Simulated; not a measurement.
# Ag2F2Cl, a composed functional: a self-consistent calculation at fixed positions

Program: an electronic-structure code (development build), plane waves with its own PAW datasets. The cell is a crystal's, with a point defect. It was generated, and needn't be a real material.

## Input

Lengths are in Å, energies in eV and positions fractional. Keys for the starting density, mixing and convergence are left out.

```yaml
crystal:
  lattice:
    - [-2.843488, 5.891455, 2.779788]
    - [2.63781, -0.023529, 2.621168]
    - [2.684849, 2.901692, -0.070567]
  atoms:
    - { symbol: Ag, position: [0.986751, 0.903004, 0.040823] }
    - { symbol: Ag, position: [0.476777, 0.496132, 0.042464] }
    - { symbol: F, position: [0.222941, 0.753094, 0.525895] }
    - { symbol: F, position: [0.765046, 0.2681, 0.46857] }
    - { symbol: Cl, position: [0.117796, 0.345952, 0.225823] }
kpoints:
  mp_grid: { grid: [3, 6, 6], shift: [0.5, 0.0, 0.5] }
magnetization:
  spin_polarized: false
scf:
  occupations: { method: fermi_dirac }
  lower_state_search: "off"
hamiltonian:
  pseudopotentials: { kind: paw }
  xc:
    exchange: { pbe: { weight: 1.0, kappa: 0.68, mu: 0.1867 } }
    correlation: lyp
basis:
  ecutwfc: 420
```

## Result

- Free energy: -17799.0355 eV per cell, -3559.8071 eV per atom (its zero depends on the PAW datasets)
- Energy extrapolated to zero smearing: -17798.9902 eV per cell
- Valence electrons: 59
- k-points at the start of the run: 54
- Spin: not polarised

Electrons near each atom are the smooth valence density's integral over a sphere (radii in Å: Ag 1.40, F 0.96, Cl 1.28). The spheres may overlap, only waves up to 11 Å⁻¹ are summed, and the values aren't ionic charges.

| Atom | Electrons |
|---|---|
| Ag 1 | 18.11 |
| Ag 2 | 17.78 |
| F 3 | 6.64 |
| F 4 | 6.61 |
| Cl 5 | 6.44 |

Long-wave Fourier components of the smooth valence density, as its integral over the cell times exp(-iG·r), in electrons:

| h k l | d, Å | Re | Im |
|---|---|---|---|
| 1 0 0 | 6.576 | 6.29 | -5.07 |
| 1 0 1 | 3.476 | -1.87 | -4.19 |
| 2 0 0 | 3.288 | 15.3 | 1.38 |
| 0 0 1 | 3.240 | 15.0 | -10.8 |
| 0 1 0 | 3.227 | -5.10 | 4.11 |
| 0 1 1 | 3.223 | -5.35 | 9.51 |
| 1 -1 0 | 3.156 | 13.6 | -2.44 |
| 1 1 1 | 3.123 | 12.1 | 7.73 |
| 2 0 1 | 2.929 | 32.3 | -0.61 |
| 1 -1 -1 | 2.709 | 29.2 | 3.01 |
| 1 1 0 | 2.693 | 27.7 | 8.48 |
| 2 -1 0 | 2.574 | -0.69 | -6.37 |
| 1 0 -1 | 2.548 | -0.73 | 0.75 |
| 2 1 1 | 2.539 | -1.82 | 7.24 |

This state isn't known to be the ground state.
